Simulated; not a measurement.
# O4IMgBi2, r2SCAN50: a self-consistent calculation at fixed positions

Program: an electronic-structure code (development build), plane waves with its own PAW datasets. The cell is a known structure type with other elements put in, at an estimated volume. It was generated, and needn't be a real material.

## Input

Lengths are in Å, energies in eV and positions fractional. Keys for the starting density, mixing and convergence are left out.

```yaml
crystal:
  lattice:
    - [3.852202, 0.0, 0.0]
    - [0.0, 3.852202, 0.0]
    - [0.0, 0.0, 9.335936]
  atoms:
    - { symbol: O, position: [0.5, 0.0, 0.85] }
    - { symbol: O, position: [0.0, 0.5, 0.85] }
    - { symbol: O, position: [0.5, 0.0, 0.15] }
    - { symbol: O, position: [0.0, 0.5, 0.15] }
    - { symbol: I, position: [0.0, 0.0, 0.5] }
    - { symbol: Mg, position: [0.0, 0.0, 0.0] }
    - { symbol: Bi, position: [0.5, 0.5, 0.7365] }
    - { symbol: Bi, position: [0.5, 0.5, 0.2635] }
kpoints:
  mp_grid: { grid: [3, 3, 1], shift: [0, 0, 0] }
magnetization:
  spin_polarized: false
scf:
  occupations: { method: fermi_dirac, width: 0.0146 }
hamiltonian:
  pseudopotentials: { kind: paw }
  xc: r2scan50
basis:
  ecutwfc: 500
```

## Result

The hybrid ran on the mesh above. Its free energy and density were then corrected to a 5×5×2 mesh, by adding the change that an r2SCAN run showed between the two meshes.

- Free energy: -36535.9477 eV per cell, -4566.9935 eV per atom (its zero depends on the PAW datasets)
- Valence electrons: 81
- k-points at the start of the run: 3
- Spin: not polarised

Electrons near each atom are the smooth valence density's integral over a sphere (radii in Å: O 0.95, I 1.40, Mg 1.40, Bi 1.40). The spheres may overlap, only waves up to 11 Å⁻¹ are summed, and the values aren't ionic charges.

| Atom | Electrons |
|---|---|
| O 1 | 5.69 |
| O 2 | 5.69 |
| O 3 | 5.69 |
| O 4 | 5.69 |
| I 5 | 15.16 |
| Mg 6 | 8.74 |
| Bi 7 | 12.70 |
| Bi 8 | 12.70 |

Long-wave Fourier components of the smooth valence density, as its integral over the cell times exp(-iG·r), in electrons:

| h k l | d, Å | Re | Im |
|---|---|---|---|
| 0 0 1 | 9.336 | 4.99 | 0.00 |
| 0 0 2 | 4.668 | -6.56 | 0.00 |
| 0 1 0 | 3.852 | 0.65 | 0.00 |
| 1 0 0 | 3.852 | 0.65 | 0.00 |
| 0 1 1 | 3.561 | -2.30 | 0.00 |
| 0 1 -1 | 3.561 | -2.30 | 0.00 |
| 1 0 1 | 3.561 | -2.30 | 0.00 |
| 1 0 -1 | 3.561 | -2.30 | 0.00 |
| 0 0 3 | 3.112 | -16.8 | 0.00 |
| 0 1 2 | 2.971 | 32.3 | 0.00 |
| 0 1 -2 | 2.971 | 32.3 | 0.00 |
| 1 0 2 | 2.971 | 32.3 | 0.00 |
| 1 0 -2 | 2.971 | 32.3 | 0.00 |
| 1 1 0 | 2.724 | 13.1 | 0.00 |

This state isn't known to be the ground state.
